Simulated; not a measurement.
# CoCa15S16, PBE: a self-consistent calculation at fixed positions

Program: an electronic-structure code (development build), plane waves with its own PAW datasets. The cell is a crystal's, with a point defect. It was generated, and needn't be a real material.

## Input

Lengths are in Å, energies in eV and positions fractional. Keys for the starting density, mixing and convergence are left out.

```yaml
crystal:
  lattice:
    - [-5.76469506, 5.76469506, 5.76469506]
    - [5.76469506, -5.76469506, 5.76469506]
    - [5.76469506, 5.76469506, -5.76469506]
  atoms:
    - { symbol: Co, position: [0.0, 0.0, 0.0], spin: 5.0 }
    - { symbol: Ca, position: [0.0, 0.25, 0.75] }
    - { symbol: Ca, position: [0.0, 0.5, 0.5] }
    - { symbol: Ca, position: [0.0, 0.75, 0.25] }
    - { symbol: Ca, position: [0.25, 0.0, 0.75] }
    - { symbol: Ca, position: [0.25, 0.25, 0.5] }
    - { symbol: Ca, position: [0.25, 0.5, 0.25] }
    - { symbol: Ca, position: [0.25, 0.75, 0.0] }
    - { symbol: Ca, position: [0.5, 0.0, 0.5] }
    - { symbol: Ca, position: [0.5, 0.25, 0.25] }
    - { symbol: Ca, position: [0.5, 0.5, 0.0] }
    - { symbol: Ca, position: [0.5, 0.75, 0.75] }
    - { symbol: Ca, position: [0.75, 0.0, 0.25] }
    - { symbol: Ca, position: [0.75, 0.25, 0.0] }
    - { symbol: Ca, position: [0.75, 0.5, 0.75] }
    - { symbol: Ca, position: [0.75, 0.75, 0.5] }
    - { symbol: S, position: [0.5, 0.5, 0.5] }
    - { symbol: S, position: [0.5, 0.75, 0.25] }
    - { symbol: S, position: [0.5, 0.0, 0.0] }
    - { symbol: S, position: [0.5, 0.25, 0.75] }
    - { symbol: S, position: [0.75, 0.5, 0.25] }
    - { symbol: S, position: [0.749845203, 0.749845203, 0.0] }
    - { symbol: S, position: [0.749845203, 0.0, 0.749845203] }
    - { symbol: S, position: [0.75, 0.25, 0.5] }
    - { symbol: S, position: [0.0, 0.5, 0.0] }
    - { symbol: S, position: [0.0, 0.749845203, 0.749845203] }
    - { symbol: S, position: [0.0, 0.0, 0.5] }
    - { symbol: S, position: [0.0, 0.250154797, 0.250154797] }
    - { symbol: S, position: [0.25, 0.5, 0.75] }
    - { symbol: S, position: [0.25, 0.75, 0.5] }
    - { symbol: S, position: [0.250154797, 0.0, 0.250154797] }
    - { symbol: S, position: [0.250154797, 0.250154797, 0.0] }
kpoints:
  mp_grid: { grid: [3, 3, 3], shift: [0.5, 0.5, 0.5] }
magnetization:
  spin_polarized: true
scf:
  occupations: { method: fermi_dirac }
hamiltonian:
  pseudopotentials: { kind: paw }
  xc: pbe
basis:
  ecutwfc: 420
total_charge: 2
```

## Result

- Free energy: -46886.3719 eV per cell, -1465.1991 eV per atom (its zero depends on the PAW datasets)
- Energy extrapolated to zero smearing: -46886.1593 eV per cell
- Valence electrons: 261
- k-points at the start of the run: 14 (the crystal's symmetry wasn't imposed)
- Spin: collinear

Electrons near each atom are the smooth valence density's integral over a sphere (radii in Å: Co 1.39, Ca 1.40, S 1.32). The spheres may overlap, only waves up to 11 Å⁻¹ are summed, and the values aren't ionic charges. The spin moments are the program's own, from other spheres that don't overlap.

| Atom | Electrons | Spin moment, μB |
|---|---|---|
| Co 1 | 15.56 | 2.58 |
| Ca 2 | 8.40 | 0.00 |
| Ca 3 | 8.40 | 0.01 |
| Ca 4 | 8.40 | 0.00 |
| Ca 5 | 8.40 | 0.00 |
| Ca 6 | 8.40 | 0.00 |
| Ca 7 | 8.40 | 0.00 |
| Ca 8 | 8.40 | 0.00 |
| Ca 9 | 8.40 | 0.01 |
| Ca 10 | 8.40 | 0.00 |
| Ca 11 | 8.40 | 0.01 |
| Ca 12 | 8.40 | 0.00 |
| Ca 13 | 8.40 | 0.00 |
| Ca 14 | 8.40 | 0.00 |
| Ca 15 | 8.40 | 0.00 |
| Ca 16 | 8.40 | 0.00 |
| S 17 | 5.33 | 0.01 |
| S 18 | 5.33 | 0.01 |
| S 19 | 5.32 | 0.01 |
| S 20 | 5.33 | 0.01 |
| S 21 | 5.33 | 0.01 |
| S 22 | 5.27 | 0.08 |
| S 23 | 5.27 | 0.08 |
| S 24 | 5.33 | 0.01 |
| S 25 | 5.33 | 0.00 |
| S 26 | 5.27 | 0.08 |
| S 27 | 5.33 | 0.01 |
| S 28 | 5.27 | 0.08 |
| S 29 | 5.33 | 0.01 |
| S 30 | 5.33 | 0.01 |
| S 31 | 5.27 | 0.08 |
| S 32 | 5.27 | 0.08 |

Long-wave Fourier components of the smooth valence density, as its integral over the cell times exp(-iG·r), in electrons:

| h k l | d, Å | Re | Im |
|---|---|---|---|
| 0 0 1 | 8.152 | 7.08 | 0.00 |
| 0 1 0 | 8.152 | 7.08 | 0.00 |
| 0 1 -1 | 8.152 | 7.08 | 0.00 |
| 1 0 0 | 8.152 | 7.08 | 0.00 |
| 1 0 -1 | 8.152 | 7.08 | 0.00 |
| 1 -1 0 | 8.152 | 7.08 | 0.00 |
| 1 1 -1 | 5.765 | 7.06 | 0.00 |
| 1 -1 1 | 5.765 | 7.06 | 0.00 |
| 1 -1 -1 | 5.765 | 7.06 | 0.00 |
| 0 1 1 | 4.707 | 7.18 | 0.00 |
| 0 1 -2 | 4.707 | 7.18 | 0.00 |
| 0 2 -1 | 4.707 | 7.20 | 0.00 |
| 1 0 1 | 4.707 | 7.18 | 0.00 |
| 1 0 -2 | 4.707 | 7.18 | 0.00 |

This state isn't known to be the ground state.
